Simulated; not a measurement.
# Er12Rh4, a composed functional: a self-consistent calculation at fixed positions

Program: an electronic-structure code (development build), plane waves with its own PAW datasets. The cell matches entry 1525130 of the Crystallography Open Database, at 0.978 times its volume per atom.

## Input

Lengths are in Å, energies in eV and positions fractional. Keys for the starting density, mixing and convergence are left out.

```yaml
crystal:
  lattice:
    - [7.02238825, 0.0, 0.0]
    - [0.0, 9.16632586, 0.0]
    - [0.0, 0.0, 6.17176115]
  atoms:
    - { symbol: Er, position: [0.18, 0.061, 0.667] }
    - { symbol: Er, position: [0.32, 0.939, 0.167] }
    - { symbol: Er, position: [0.68, 0.439, 0.833] }
    - { symbol: Er, position: [0.82, 0.561, 0.333] }
    - { symbol: Er, position: [0.82, 0.939, 0.333] }
    - { symbol: Er, position: [0.68, 0.061, 0.833] }
    - { symbol: Er, position: [0.32, 0.561, 0.167] }
    - { symbol: Er, position: [0.18, 0.439, 0.667] }
    - { symbol: Er, position: [0.021, 0.25, 0.138] }
    - { symbol: Er, position: [0.479, 0.75, 0.638] }
    - { symbol: Er, position: [0.521, 0.25, 0.362] }
    - { symbol: Er, position: [0.979, 0.75, 0.862] }
    - { symbol: Rh, position: [0.389, 0.25, 0.937] }
    - { symbol: Rh, position: [0.111, 0.75, 0.437] }
    - { symbol: Rh, position: [0.889, 0.25, 0.563] }
    - { symbol: Rh, position: [0.611, 0.75, 0.063] }
kpoints:
  mp_grid: { grid: [3, 2, 3], shift: [0.5, 0.5, 0.5] }
magnetization:
  spin_polarized: false
scf:
  occupations: { method: fermi_dirac }
  lower_state_search: "off"
hamiltonian:
  pseudopotentials: { kind: paw }
  xc: { exchange: slater, correlation: lda }
basis:
  ecutwfc: 420
```

## Result

- Free energy: -167465.0252 eV per cell, -10466.5641 eV per atom (its zero depends on the PAW datasets)
- Energy extrapolated to zero smearing: -167461.7780 eV per cell
- Valence electrons: 332
- k-points at the start of the run: 4
- Spin: not polarised

Electrons near each atom are the smooth valence density's integral over a sphere (radii in Å: Er 1.40, Rh 1.40). The spheres may overlap, only waves up to 11 Å⁻¹ are summed, and the values aren't ionic charges.

| Atom | Electrons |
|---|---|
| Er 1 | 20.12 |
| Er 2 | 20.12 |
| Er 3 | 20.12 |
| Er 4 | 20.12 |
| Er 5 | 20.12 |
| Er 6 | 20.12 |
| Er 7 | 20.12 |
| Er 8 | 20.12 |
| Er 9 | 20.08 |
| Er 10 | 20.08 |
| Er 11 | 20.08 |
| Er 12 | 20.08 |
| Rh 13 | 16.38 |
| Rh 14 | 16.38 |
| Rh 15 | 16.38 |
| Rh 16 | 16.38 |

Long-wave Fourier components of the smooth valence density, as its integral over the cell times exp(-iG·r), in electrons:

| h k l | d, Å | Re | Im |
|---|---|---|---|
| 0 1 1 | 5.120 | 13.9 | 0.00 |
| 0 1 -1 | 5.120 | -13.9 | 0.00 |
| 1 0 1 | 4.636 | -23.9 | 0.00 |
| 1 0 -1 | 4.636 | -23.9 | 0.00 |
| 0 2 0 | 4.583 | -24.1 | 0.00 |
| 1 1 1 | 4.137 | -14.2 | 0.00 |
| 1 1 -1 | 4.137 | -14.2 | 0.00 |
| 1 -1 1 | 4.137 | 14.2 | 0.00 |
| 1 -1 -1 | 4.137 | 14.2 | 0.00 |
| 2 0 0 | 3.511 | -11.2 | 0.00 |
| 2 1 0 | 3.279 | -6.07 | 0.00 |
| 2 -1 0 | 3.279 | 6.07 | 0.00 |
| 1 2 1 | 3.259 | -25.5 | 0.00 |
| 1 2 -1 | 3.259 | -25.5 | 0.00 |

This state isn't known to be the ground state.
